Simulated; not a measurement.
# RhMn3N, HSE06: a self-consistent calculation at fixed positions

Program: an electronic-structure code (development build), plane waves with its own PAW datasets. The cell matches entry 1009048 of the Crystallography Open Database, at 1.043 times its volume per atom.

## Input

Lengths are in Å, energies in eV and positions fractional. Keys for the starting density, mixing and convergence are left out.

```yaml
crystal:
  lattice:
    - [3.993081, 0.0, 0.0]
    - [0.0, 3.993081, 0.0]
    - [0.0, 0.0, 3.993081]
  atoms:
    - { symbol: Rh, position: [0.0, 0.0, 0.0], spin: 1.0 }
    - { symbol: Mn, position: [0.0, 0.5, 0.5], spin: 4.5 }
    - { symbol: Mn, position: [0.5, 0.0, 0.5], spin: 4.5 }
    - { symbol: Mn, position: [0.5, 0.5, 0.0], spin: 4.5 }
    - { symbol: "N", position: [0.5, 0.5, 0.5] }
kpoints:
  mp_grid: { grid: [3, 3, 3], shift: [0, 0, 0] }
magnetization:
  spin_polarized: true
scf:
  occupations: { method: fermi_dirac, width: 0.0158 }
hamiltonian:
  pseudopotentials: { kind: paw }
  xc: hse06
basis:
  ecutwfc: 420
```

## Result

The hybrid ran on the mesh above. Its free energy and density were then corrected to a 5×5×5 mesh, by adding the change that a PBE run showed between the two meshes.

- Free energy: -18484.6936 eV per cell, -3696.9387 eV per atom (its zero depends on the PAW datasets)
- Valence electrons: 67
- Spin: collinear
- Total spin moment of the cell: about 4.6 μB

Electrons near each atom are the smooth valence density's integral over a sphere (radii in Å: Rh 1.40, Mn 1.40, N 1.02). The spheres may overlap, only waves up to 11 Å⁻¹ are summed, and the values aren't ionic charges. The spin moments are the program's own, from other spheres that don't overlap.

| Atom | Electrons | Spin moment, μB |
|---|---|---|
| Rh 1 | 16.29 | 0.68 |
| Mn 2 | 14.62 | -3.45 |
| Mn 3 | 14.62 | 3.61 |
| Mn 4 | 14.62 | 3.61 |
| N 5 | 5.17 | -0.03 |

Long-wave Fourier components of the smooth valence density, as its integral over the cell times exp(-iG·r), in electrons:

| h k l | d, Å | Re | Im |
|---|---|---|---|
| 0 0 1 | 3.993 | -2.90 | 0.00 |
| 0 1 0 | 3.993 | -2.90 | 0.00 |
| 1 0 0 | 3.993 | -2.85 | 0.00 |
| 0 1 1 | 2.824 | 3.40 | 0.00 |
| 0 1 -1 | 2.824 | 3.40 | 0.00 |
| 1 0 1 | 2.824 | 3.51 | 0.00 |
| 1 0 -1 | 2.824 | 3.51 | 0.00 |
| 1 1 0 | 2.824 | 3.51 | 0.00 |
| 1 -1 0 | 2.824 | 3.51 | 0.00 |
| 1 1 1 | 2.305 | 31.1 | 0.00 |
| 1 1 -1 | 2.305 | 31.1 | 0.00 |
| 1 -1 1 | 2.305 | 31.1 | 0.00 |
| 1 -1 -1 | 2.305 | 31.1 | 0.00 |
| 0 0 2 | 1.996 | 31.2 | 0.00 |

This state isn't known to be the ground state.
